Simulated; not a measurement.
# Fe2O8C4, PBE: a self-consistent calculation at fixed positions

Program: an electronic-structure code (development build), plane waves with its own PAW datasets. The cell is a crystal's, with a point defect. It was generated, and needn't be a real material.

## Input

Lengths are in Å, energies in eV and positions fractional. Keys for the starting density, mixing and convergence are left out.

```yaml
crystal:
  lattice:
    - [2.687528, -0.00429, 0.002092]
    - [1.350844, -4.416109, -0.01585]
    - [-0.007074, -0.034617, -9.083122]
  atoms:
    - { symbol: Fe, position: [0.16474, 0.780566, 0.76126] }
    - { symbol: Fe, position: [0.873516, 0.1947, 0.252663] }
    - { symbol: O, position: [0.37663, 0.328733, 0.910126] }
    - { symbol: C, position: [0.570379, 0.751158, 0.433269] }
    - { symbol: C, position: [0.630941, 0.690464, 0.066967] }
    - { symbol: C, position: [0.360593, 0.311491, 0.558248] }
    - { symbol: O, position: [0.031036, 0.980209, 0.010133] }
    - { symbol: O, position: [0.900283, 0.989741, 0.459656] }
    - { symbol: C, position: [0.458582, 0.057751, 0.741282] }
    - { symbol: O, position: [0.537196, 0.892761, 0.244391] }
    - { symbol: O, position: [0.282054, 0.5098, 0.363729] }
    - { symbol: O, position: [0.700168, 0.533808, 0.897668] }
    - { symbol: O, position: [0.680725, 0.541131, 0.618874] }
    - { symbol: O, position: [0.310072, 0.451908, 0.109605] }
  symmetry: { detect: false, time_reversal: true }
kpoints:
  mp_grid: { grid: [7, 4, 2], shift: [0.0, 0.0, 0.0] }
magnetization:
  spin_polarized: true
scf:
  occupations: { method: fermi_dirac, width: 0.1033 }
  lower_state_search: "off"
hamiltonian:
  pseudopotentials: { kind: paw }
  xc: pbe
total_charge: -2
basis:
  ecutwfc: 420
```

## Result

- Free energy: -14445.2835 eV per cell, -1031.8060 eV per atom (its zero depends on the PAW datasets)
- Energy extrapolated to zero smearing: -14445.1869 eV per cell
- Valence electrons: 98
- k-points at the start of the run: 30
- Spin: collinear
- Total spin moment of the cell: about 1.4 μB

Electrons near each atom are the smooth valence density's integral over a sphere (radii in Å: Fe 1.40, O 0.95, C 1.06). The spheres may overlap, only waves up to 11 Å⁻¹ are summed, and the values aren't ionic charges. The spin moments are the program's own, from other spheres that don't overlap.

| Atom | Electrons | Spin moment, μB |
|---|---|---|
| Fe 1 | 16.90 | -1.45 |
| Fe 2 | 16.38 | 2.82 |
| O 3 | 5.67 | 0.03 |
| C 4 | 3.69 | -0.06 |
| C 5 | 3.64 | -0.07 |
| C 6 | 3.50 | -0.03 |
| O 7 | 5.54 | -0.03 |
| O 8 | 5.69 | 0.01 |
| C 9 | 3.90 | 0.08 |
| O 10 | 5.77 | 0.13 |
| O 11 | 5.69 | 0.02 |
| O 12 | 5.82 | -0.03 |
| O 13 | 5.70 | -0.02 |
| O 14 | 5.73 | 0.03 |

Long-wave Fourier components of the smooth valence density, as its integral over the cell times exp(-iG·r), in electrons:

| h k l | d, Å | Re | Im |
|---|---|---|---|
| 0 0 1 | 9.083 | 3.49 | -3.14 |
| 0 0 2 | 4.542 | -15.1 | 5.92 |
| 0 1 0 | 4.414 | -0.03 | 3.25 |
| 0 1 1 | 3.982 | -19.7 | -6.39 |
| 0 1 -1 | 3.958 | 15.0 | 3.81 |
| 0 1 2 | 3.177 | -8.06 | -1.29 |
| 0 1 -2 | 3.153 | -6.88 | -2.72 |
| 0 0 3 | 3.028 | 0.53 | 1.78 |
| 1 1 0 | 2.573 | 19.5 | 2.10 |
| 1 0 0 | 2.569 | 2.37 | -2.05 |
| 0 1 3 | 2.506 | 20.5 | -3.86 |
| 0 1 -3 | 2.488 | -23.1 | 2.62 |
| 1 1 1 | 2.476 | -1.55 | 0.17 |
| 1 1 -1 | 2.475 | 2.92 | -0.80 |

This state isn't known to be the ground state.
